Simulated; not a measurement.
# S8Mg2Sc4, a composed functional: a self-consistent calculation at fixed positions

Program: an electronic-structure code (development build), plane waves with its own PAW datasets. The cell is a known structure type with other elements put in, at an estimated volume, with no exact symmetry. It was generated, and needn't be a real material.

## Input

Lengths are in Å, energies in eV and positions fractional. Keys for the starting density, mixing and convergence are left out.

```yaml
crystal:
  lattice:
    - [0.01959995, 5.58258254, 5.43322707]
    - [5.65926147, 0.10028727, 5.35254076]
    - [5.71477625, 5.55741001, 0.04477249]
  atoms:
    - { symbol: S, position: [0.387723, 0.377827, 0.385485] }
    - { symbol: S, position: [0.395888, 0.86622, 0.872163] }
    - { symbol: S, position: [0.375046, 0.381295, 0.856054] }
    - { symbol: S, position: [0.869805, 0.397098, 0.870375] }
    - { symbol: S, position: [0.855984, 0.377976, 0.382922] }
    - { symbol: S, position: [0.86916, 0.871644, 0.873192] }
    - { symbol: S, position: [0.389548, 0.854197, 0.380379] }
    - { symbol: S, position: [0.87518, 0.864613, 0.391478] }
    - { symbol: Mg, position: [0.984643, 0.017364, 0.996592] }
    - { symbol: Mg, position: [0.262564, 0.242861, 0.247518] }
    - { symbol: Sc, position: [0.625736, 0.624745, 0.620523] }
    - { symbol: Sc, position: [0.131985, 0.625495, 0.625922] }
    - { symbol: Sc, position: [0.623409, 0.629234, 0.118185] }
    - { symbol: Sc, position: [0.615842, 0.113419, 0.636341] }
kpoints:
  mp_grid: { grid: [3, 3, 3], shift: [0.5, 0.5, 0.0] }
magnetization:
  spin_polarized: false
scf:
  occupations: { method: gaussian, width: 0.0988 }
hamiltonian:
  pseudopotentials: { kind: paw }
  xc:
    exchange: { pbe: { weight: 1.0, kappa: 0.96, mu: 0.1183 } }
    correlation: { lda: 1.0 }
basis:
  ecutwfc: 420
```

## Result

- Free energy: -19570.6462 eV per cell, -1397.9033 eV per atom (its zero depends on the PAW datasets)
- Energy extrapolated to zero smearing: -19570.6462 eV per cell
- Valence electrons: 112
- k-points at the start of the run: 14
- Spin: not polarised

Electrons near each atom are the smooth valence density's integral over a sphere (radii in Å: S 1.32, Mg 1.40, Sc 1.40). The spheres may overlap, only waves up to 11 Å⁻¹ are summed, and the values aren't ionic charges.

| Atom | Electrons |
|---|---|
| S 1 | 5.38 |
| S 2 | 5.39 |
| S 3 | 5.39 |
| S 4 | 5.40 |
| S 5 | 5.33 |
| S 6 | 5.37 |
| S 7 | 5.41 |
| S 8 | 5.36 |
| Mg 9 | 8.94 |
| Mg 10 | 8.89 |
| Sc 11 | 9.35 |
| Sc 12 | 9.36 |
| Sc 13 | 9.38 |
| Sc 14 | 9.39 |

Long-wave Fourier components of the smooth valence density, as its integral over the cell times exp(-iG·r), in electrons:

| h k l | d, Å | Re | Im |
|---|---|---|---|
| 1 1 1 | 6.436 | -6.10 | -6.17 |
| 1 0 0 | 6.408 | -7.43 | 6.32 |
| 0 0 1 | 6.362 | -5.10 | 6.58 |
| 0 1 0 | 6.280 | -5.03 | 5.68 |
| 0 1 1 | 5.677 | 0.39 | -1.21 |
| 1 0 1 | 5.518 | 0.66 | 1.50 |
| 1 1 0 | 5.369 | -1.03 | 0.12 |
| 1 1 2 | 3.984 | 15.8 | -1.36 |
| 1 -1 0 | 3.930 | 15.5 | 1.40 |
| 1 0 -1 | 3.914 | 15.5 | 0.96 |
| 2 1 1 | 3.893 | 15.6 | 2.05 |
| 1 2 1 | 3.888 | 15.6 | -1.18 |
| 0 1 -1 | 3.805 | 15.5 | -1.07 |
| 1 2 2 | 3.410 | 18.0 | -16.2 |

This state isn't known to be the ground state.
